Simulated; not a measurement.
# Er2H2O4, PBE +U: a self-consistent calculation at fixed positions

Program: an electronic-structure code (development build), plane waves with its own PAW datasets. The cell is a known structure type with other elements put in, at an estimated volume. It was generated, and needn't be a real material.

## Input

Lengths are in Å, energies in eV and positions fractional. Keys for the starting density, mixing and convergence are left out.

```yaml
crystal:
  lattice:
    - [1.44308266, 2.49949727, 0.0]
    - [-2.8861633, 3.33266337, 5.26005869]
    - [1.44308266, 0.83316609, 5.26005869]
  atoms:
    - { symbol: Er, position: [0.25, 0.25, 0.25], spin: 3.0 }
    - { symbol: Er, position: [0.75, 0.75, 0.75], spin: 3.0 }
    - { symbol: H, position: [0.0, 0.0, 0.0], spin: 0.0 }
    - { symbol: H, position: [0.5, 0.5, 0.5], spin: 0.0 }
    - { symbol: O, position: [0.17, 0.61, 0.05], spin: 0.0 }
    - { symbol: O, position: [0.67, 0.11, 0.55], spin: 0.0 }
    - { symbol: O, position: [0.33, 0.89, 0.45], spin: 0.0 }
    - { symbol: O, position: [0.83, 0.39, 0.95], spin: 0.0 }
kpoints:
  mp_grid: { grid: [6, 4, 5], shift: [0.0, 0.0, 0.0] }
magnetization:
  spin_polarized: true
scf:
  occupations: { method: tetrahedron }
hamiltonian:
  pseudopotentials: { kind: paw }
  xc: pbe
  hubbard:
    projectors: all-electron-ortho-atomic
    sites: [{ species: Er, l: f, u_eff: 7.1 }]
basis:
  ecutwfc: 420
```

## Result

- Free energy: -26458.5639 eV per cell, -3307.3205 eV per atom (its zero depends on the PAW datasets)
- Valence electrons: 70
- k-points at the start of the run: 62
- Spin: collinear
- Total spin moment of the cell: about 6.0 μB

Electrons near each atom are the smooth valence density's integral over a sphere (radii in Å: Er 1.40, H 0.66, O 0.95). The spheres may overlap, only waves up to 11 Å⁻¹ are summed, and the values aren't ionic charges. The spin moments are the program's own, from other spheres that don't overlap.

| Atom | Electrons | Spin moment, μB |
|---|---|---|
| Er 1 | 22.63 | 3.19 |
| Er 2 | 22.63 | 3.19 |
| H 3 | 0.44 | -0.65 |
| H 4 | 0.44 | -0.65 |
| O 5 | 6.09 | 0.20 |
| O 6 | 6.09 | 0.20 |
| O 7 | 6.09 | 0.20 |
| O 8 | 6.09 | 0.20 |

Long-wave Fourier components of the smooth valence density, as its integral over the cell times exp(-iG·r), in electrons:

| h k l | d, Å | Re | Im |
|---|---|---|---|
| 0 1 1 | 5.260 | -47.5 | 0.00 |
| 0 2 2 | 2.630 | 20.4 | 0.00 |
| 1 1 0 | 2.469 | -20.9 | 0.00 |
| 1 0 1 | 2.469 | -21.0 | 0.00 |
| 0 2 0 | 2.469 | -21.0 | 0.00 |
| 1 -1 0 | 2.383 | 10.9 | 0.00 |
| 1 2 1 | 2.383 | 10.9 | 0.00 |
| 0 1 -1 | 2.383 | 10.9 | 0.00 |
| 1 0 -1 | 2.111 | 31.8 | 0.00 |
| 1 1 2 | 2.111 | 31.8 | 0.00 |
| 0 3 1 | 2.111 | 31.8 | 0.00 |
| 1 -2 -1 | 1.959 | -9.13 | 0.00 |
| 1 3 2 | 1.959 | -9.13 | 0.00 |
| 0 0 2 | 1.959 | -9.13 | 0.00 |

This state isn't known to be the ground state. An open f shell has many self-consistent states, and a run often ends in a higher one.
